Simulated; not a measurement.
# Ni4Si2O8, BLYP: a self-consistent calculation at fixed positions

Program: an electronic-structure code (development build), plane waves with its own PAW datasets. The cell matches entry 9005818 of the Crystallography Open Database, at 0.966 times its volume per atom.

## Input

Lengths are in Å, energies in eV and positions fractional. Keys for the starting density, mixing and convergence are left out.

```yaml
crystal:
  lattice:
    - [0.0, 3.98365497, 3.98365497]
    - [3.98365497, 0.0, 3.98365497]
    - [3.98365497, 3.98365497, 0.0]
  atoms:
    - { symbol: Ni, position: [0.625, 0.625, 0.625] }
    - { symbol: Ni, position: [0.125, 0.625, 0.625] }
    - { symbol: Ni, position: [0.625, 0.625, 0.125] }
    - { symbol: Ni, position: [0.625, 0.125, 0.625] }
    - { symbol: Si, position: [0.0, 0.0, 0.0] }
    - { symbol: Si, position: [0.25, 0.25, 0.25] }
    - { symbol: O, position: [0.3688, 0.3688, 0.3688] }
    - { symbol: O, position: [0.3564, 0.8812, 0.8812] }
    - { symbol: O, position: [0.3688, 0.3688, 0.8936] }
    - { symbol: O, position: [0.8812, 0.3564, 0.8812] }
    - { symbol: O, position: [0.8936, 0.3688, 0.3688] }
    - { symbol: O, position: [0.8812, 0.8812, 0.8812] }
    - { symbol: O, position: [0.3688, 0.8936, 0.3688] }
    - { symbol: O, position: [0.8812, 0.8812, 0.3564] }
kpoints:
  mp_grid: { grid: [4, 4, 4], shift: [0.0, 0.0, 0.0] }
magnetization:
  spin_polarized: false
scf:
  occupations: { method: gaussian, width: 0.218 }
  lower_state_search: "off"
hamiltonian:
  pseudopotentials: { kind: paw }
  xc: blyp
basis:
  ecutwfc: 420
```

## Result

- Free energy: -29225.5862 eV per cell, -2087.5419 eV per atom (its zero depends on the PAW datasets)
- Energy extrapolated to zero smearing: -29225.3238 eV per cell
- Valence electrons: 128
- k-points at the start of the run: 8
- Spin: not polarised

Electrons near each atom are the smooth valence density's integral over a sphere (radii in Å: Ni 1.38, Si 1.40, O 0.95). The spheres may overlap, only waves up to 11 Å⁻¹ are summed, and the values aren't ionic charges.

| Atom | Electrons |
|---|---|
| Ni 1 | 17.87 |
| Ni 2 | 17.87 |
| Ni 3 | 17.87 |
| Ni 4 | 17.87 |
| Si 5 | 7.07 |
| Si 6 | 7.07 |
| O 7 | 5.87 |
| O 8 | 5.87 |
| O 9 | 5.87 |
| O 10 | 5.87 |
| O 11 | 5.87 |
| O 12 | 5.87 |
| O 13 | 5.87 |
| O 14 | 5.87 |

Long-wave Fourier components of the smooth valence density, as its integral over the cell times exp(-iG·r), in electrons:

| h k l | d, Å | Re | Im |
|---|---|---|---|
| 0 1 0 | 4.600 | -18.3 | 18.3 |
| 1 0 0 | 4.600 | -18.3 | 18.3 |
| 0 0 1 | 4.600 | -18.3 | 18.3 |
| 1 1 1 | 4.600 | -18.3 | -18.3 |
| 1 -1 0 | 2.817 | 1.71 | 0.00 |
| 0 1 -1 | 2.817 | 1.71 | 0.00 |
| 1 0 -1 | 2.817 | 1.71 | 0.00 |
| 1 2 1 | 2.817 | 1.71 | 0.00 |
| 2 1 1 | 2.817 | 1.71 | 0.00 |
| 1 1 2 | 2.817 | 1.71 | 0.00 |
| 0 2 1 | 2.402 | 17.9 | 17.9 |
| 1 1 -1 | 2.402 | 17.9 | -17.9 |
| 1 2 0 | 2.402 | 17.9 | 17.9 |
| 1 -1 1 | 2.402 | 17.9 | -17.9 |

This state isn't known to be the ground state.
